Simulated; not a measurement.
# Ba2CoO6W, a composed functional: a self-consistent calculation at fixed positions

Program: an electronic-structure code (development build), plane waves with its own PAW datasets. The cell matches entry 4031514 of the Crystallography Open Database, at 0.977 times its volume per atom.

## Input

Lengths are in Å, energies in eV and positions fractional. Keys for the starting density, mixing and convergence are left out.

```yaml
crystal:
  lattice:
    - [0.0, 4.02231844, 4.02231844]
    - [4.02231844, 0.0, 4.02231844]
    - [4.02231844, 4.02231844, 0.0]
  atoms:
    - { symbol: Ba, position: [0.25, 0.25, 0.25] }
    - { symbol: Ba, position: [0.75, 0.75, 0.75] }
    - { symbol: Co, position: [0.0, 0.0, 0.0] }
    - { symbol: O, position: [0.7375, 0.2625, 0.2625] }
    - { symbol: O, position: [0.2625, 0.7375, 0.2625] }
    - { symbol: O, position: [0.2625, 0.7375, 0.7375] }
    - { symbol: O, position: [0.7375, 0.2625, 0.7375] }
    - { symbol: O, position: [0.2625, 0.2625, 0.7375] }
    - { symbol: O, position: [0.7375, 0.7375, 0.2625] }
    - { symbol: W, position: [0.5, 0.5, 0.5] }
kpoints:
  mp_grid: { grid: [4, 4, 4], shift: [0.0, 0.0, 0.0] }
magnetization:
  spin_polarized: false
scf:
  occupations: { method: tetrahedron }
  lower_state_search: "off"
hamiltonian:
  pseudopotentials: { kind: paw }
  xc:
    exchange: { pbe: { weight: 1.0, kappa: 0.951, mu: 0.2101 } }
    correlation: pbesol
basis:
  ecutwfc: 420
```

## Result

- Free energy: -30843.9482 eV per cell, -3084.3948 eV per atom (its zero depends on the PAW datasets)
- Valence electrons: 87
- k-points at the start of the run: 8
- Spin: not polarised

Electrons near each atom are the smooth valence density's integral over a sphere (radii in Å: Ba 1.40, Co 1.39, O 0.95, W 1.40). The spheres may overlap, only waves up to 11 Å⁻¹ are summed, and the values aren't ionic charges.

| Atom | Electrons |
|---|---|
| Ba 1 | 7.40 |
| Ba 2 | 7.40 |
| Co 3 | 16.53 |
| O 4 | 5.75 |
| O 5 | 5.75 |
| O 6 | 5.75 |
| O 7 | 5.75 |
| O 8 | 5.75 |
| O 9 | 5.75 |
| W 10 | 13.65 |

Long-wave Fourier components of the smooth valence density, as its integral over the cell times exp(-iG·r), in electrons:

| h k l | d, Å | Re | Im |
|---|---|---|---|
| 0 0 1 | 4.645 | 1.98 | 0.00 |
| 0 1 0 | 4.645 | 1.98 | 0.00 |
| 1 0 0 | 4.645 | 1.98 | 0.00 |
| 1 1 1 | 4.645 | 1.98 | 0.00 |
| 0 1 1 | 4.022 | 23.2 | 0.00 |
| 1 0 1 | 4.022 | 23.2 | 0.00 |
| 1 1 0 | 4.022 | 23.2 | 0.00 |
| 0 1 -1 | 2.844 | 16.6 | 0.00 |
| 1 0 -1 | 2.844 | 16.6 | 0.00 |
| 1 1 2 | 2.844 | 16.6 | 0.00 |
| 1 -1 0 | 2.844 | 16.6 | 0.00 |
| 1 2 1 | 2.844 | 16.6 | 0.00 |
| 2 1 1 | 2.844 | 16.6 | 0.00 |
| 0 1 2 | 2.425 | 6.25 | 0.00 |

This state isn't known to be the ground state.
